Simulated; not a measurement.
# Co2ReO6Mg, PBE: a self-consistent calculation at fixed positions

Program: an electronic-structure code (development build), plane waves with its own PAW datasets. The cell is a known structure type with other elements put in, then strained and with its atoms displaced. It was generated, and needn't be a real material.

## Input

Lengths are in Å, energies in eV and positions fractional. Keys for the starting density, mixing and convergence are left out.

```yaml
crystal:
  lattice:
    - [-0.180149, 3.633077, 3.444217]
    - [3.415352, -0.168203, 3.43227]
    - [3.413213, 3.618991, -0.166063]
  atoms:
    - { symbol: Co, position: [0.273046, 0.214239, 0.244662] }
    - { symbol: Co, position: [0.741506, 0.750934, 0.729418] }
    - { symbol: Re, position: [0.978831, 0.027148, 0.979572] }
    - { symbol: O, position: [0.79026, 0.245731, 0.234223] }
    - { symbol: O, position: [0.213723, 0.729648, 0.277792] }
    - { symbol: O, position: [0.257725, 0.753743, 0.789942] }
    - { symbol: O, position: [0.760515, 0.215578, 0.735016] }
    - { symbol: O, position: [0.232623, 0.243327, 0.762779] }
    - { symbol: O, position: [0.732124, 0.771415, 0.243408] }
    - { symbol: Mg, position: [0.499211, 0.492231, 0.490085] }
kpoints:
  mp_grid: { grid: [4, 4, 4], shift: [0.5, 0.5, 0.0] }
magnetization:
  spin_polarized: false
scf:
  occupations: { method: fermi_dirac }
  lower_state_search: "off"
hamiltonian:
  pseudopotentials: { kind: paw }
  xc: pbe
basis:
  ecutwfc: 420
```

## Result

- Free energy: -26436.4693 eV per cell, -2643.6469 eV per atom (its zero depends on the PAW datasets)
- Energy extrapolated to zero smearing: -26436.1787 eV per cell
- Valence electrons: 95
- k-points at the start of the run: 32
- Spin: not polarised

Electrons near each atom are the smooth valence density's integral over a sphere (radii in Å: Co 1.39, Re 1.40, O 0.95, Mg 1.40). The spheres may overlap, only waves up to 11 Å⁻¹ are summed, and the values aren't ionic charges.

| Atom | Electrons |
|---|---|
| Co 1 | 15.98 |
| Co 2 | 16.00 |
| Re 3 | 17.52 |
| O 4 | 6.05 |
| O 5 | 5.72 |
| O 6 | 5.99 |
| O 7 | 5.94 |
| O 8 | 6.06 |
| O 9 | 5.90 |
| Mg 10 | 11.73 |

Long-wave Fourier components of the smooth valence density, as its integral over the cell times exp(-iG·r), in electrons:

| h k l | d, Å | Re | Im |
|---|---|---|---|
| 1 0 0 | 4.208 | 1.96 | 1.41 |
| 0 0 1 | 4.186 | 1.89 | 0.56 |
| 0 1 0 | 4.178 | 7.03 | -1.70 |
| 1 1 1 | 3.930 | 3.85 | -0.18 |
| 1 0 1 | 3.704 | -0.35 | 0.35 |
| 1 1 0 | 3.515 | -0.65 | -1.28 |
| 0 1 1 | 3.498 | 0.21 | -3.32 |
| 1 -1 0 | 2.612 | 27.8 | 1.46 |
| 0 1 -1 | 2.608 | 28.3 | -2.39 |
| 1 0 -1 | 2.547 | 28.0 | -2.83 |
| 2 1 1 | 2.495 | 27.3 | -1.86 |
| 1 1 2 | 2.479 | 27.7 | 8.78 |
| 1 2 1 | 2.417 | 26.0 | 10.7 |
| 1 -1 1 | 2.261 | -6.26 | 2.98 |

This state isn't known to be the ground state.
